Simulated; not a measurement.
# LaSe, r2SCAN: a self-consistent calculation at fixed positions

Program: an electronic-structure code (development build), plane waves with its own PAW datasets. The cell is a known structure type with other elements put in, then strained and with its atoms displaced. It was generated, and needn't be a real material.

## Input

Lengths are in Å, energies in eV and positions fractional. Keys for the starting density, mixing and convergence are left out.

```yaml
crystal:
  lattice:
    - [-0.078555, 3.007004, 2.988039]
    - [2.934368, 0.015474, 2.89401]
    - [2.971687, 2.950295, -0.021845]
  atoms:
    - { symbol: La, position: [0.016024, 0.03401, 0.963237] }
    - { symbol: Se, position: [0.514502, 0.540291, 0.470276] }
kpoints:
  mp_grid: { grid: [5, 5, 5], shift: [0.0, 0.0, 0.0] }
magnetization:
  spin_polarized: false
scf:
  occupations: { method: tetrahedron }
  lower_state_search: "off"
hamiltonian:
  pseudopotentials: { kind: paw }
  xc: r2scan
basis:
  ecutwfc: 500
```

## Result

- Free energy: -11747.2274 eV per cell, -5873.6137 eV per atom (its zero depends on the PAW datasets)
- Valence electrons: 27
- k-points at the start of the run: 63
- Spin: not polarised

Electrons near each atom are the smooth valence density's integral over a sphere (radii in Å: La 1.40, Se 1.40). The spheres may overlap, only waves up to 11 Å⁻¹ are summed, and the values aren't ionic charges.

| Atom | Electrons |
|---|---|
| La 1 | 8.27 |
| Se 2 | 15.31 |

Long-wave Fourier components of the smooth valence density, as the integral over the cell of the density times exp(-iG·r), in electrons:

| h k l | d, Å | Re | Im |
|---|---|---|---|
| 1 0 0 | 3.519 | -6.93 | 0.58 |
| 0 0 1 | 3.431 | -6.88 | -1.08 |
| 1 1 1 | 3.398 | -6.83 | 1.45 |
| 0 1 0 | 3.374 | -6.70 | 1.93 |
| 0 1 1 | 2.990 | 14.9 | -0.66 |
| 1 0 1 | 2.970 | 14.7 | 1.55 |
| 1 1 0 | 2.950 | 13.9 | -4.84 |
| 1 0 -1 | 2.142 | 9.69 | -2.86 |
| 1 -1 0 | 2.121 | 9.85 | 1.53 |
| 2 1 1 | 2.118 | 9.66 | -2.34 |
| 1 1 2 | 2.094 | 9.77 | 0.48 |
| 0 1 -1 | 2.068 | 8.70 | -4.10 |
| 1 2 1 | 2.061 | 8.84 | -3.66 |
| 1 -1 -1 | 1.830 | -6.08 | 0.06 |

This state isn't known to be the ground state.
